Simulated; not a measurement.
# Co2O2, PBE +U: a self-consistent calculation at fixed positions

Program: an electronic-structure code (development build), plane waves with its own PAW datasets. The cell is a known structure type with other elements put in, at an estimated volume. It was generated, and needn't be a real material.

## Input

Lengths are in Å, energies in eV and positions fractional. Keys for the starting density, mixing and convergence are left out.

```yaml
crystal:
  lattice:
    - [4.24779159, 2.1238958, 2.1238958]
    - [2.1238958, 4.24779159, 2.1238958]
    - [2.1238958, 2.1238958, 4.24779159]
  atoms:
    - { symbol: Co, position: [0.0, 0.0, 0.0], spin: 3.0 }
    - { symbol: Co, position: [0.5, 0.5, 0.5], spin: -3.0 }
    - { symbol: O, position: [0.25, 0.25, 0.25] }
    - { symbol: O, position: [0.75, 0.75, 0.75] }
kpoints:
  mp_grid: { grid: [7, 7, 7], shift: [0.5, 0.5, 0.5] }
magnetization:
  spin_polarized: true
scf:
  occupations: { method: gaussian, width: 0.0397 }
hamiltonian:
  pseudopotentials: { kind: paw }
  xc: pbe
  hubbard:
    projectors: all-electron-ortho-atomic
    sites: [{ species: Co, l: d, u_eff: 5.76 }]
basis:
  ecutwfc: 420
```

## Result

- Free energy: -11382.2106 eV per cell, -2845.5526 eV per atom (its zero depends on the PAW datasets)
- Energy extrapolated to zero smearing: -11382.2106 eV per cell
- Valence electrons: 46
- k-points at the start of the run: 44
- Spin: collinear
- Total spin moment of the cell: about 0.0 μB

Electrons near each atom are the smooth valence density's integral over a sphere (radii in Å: Co 1.39, O 0.95). The spheres may overlap, only waves up to 11 Å⁻¹ are summed, and the values aren't ionic charges. The spin moments are the program's own, from other spheres that don't overlap.

| Atom | Electrons | Spin moment, μB |
|---|---|---|
| Co 1 | 16.41 | 2.59 |
| Co 2 | 16.41 | -2.59 |
| O 3 | 5.73 | 0.00 |
| O 4 | 5.73 | 0.00 |

Long-wave Fourier components of the smooth valence density, as its integral over the cell times exp(-iG·r), in electrons:

| h k l | d, Å | Re | Im |
|---|---|---|---|
| 2 2 2 | 2.453 | 14.6 | 0.00 |
| 1 0 1 | 2.453 | 14.6 | 0.00 |
| 1 1 0 | 2.453 | 14.6 | 0.00 |
| 0 1 1 | 2.453 | 14.6 | 0.00 |
| 1 1 2 | 2.124 | 26.7 | 0.00 |
| 1 2 1 | 2.124 | 26.7 | 0.00 |
| 2 1 1 | 2.124 | 26.7 | 0.00 |
| 2 3 3 | 1.502 | 18.1 | 0.00 |
| 3 2 3 | 1.502 | 18.1 | 0.00 |
| 3 3 2 | 1.502 | 18.1 | 0.00 |
| 0 1 -1 | 1.502 | 17.7 | 0.00 |
| 1 0 -1 | 1.502 | 17.7 | 0.00 |
| 1 -1 0 | 1.502 | 17.7 | 0.00 |
| 3 3 4 | 1.281 | 9.11 | 0.00 |

This state isn't known to be the ground state.
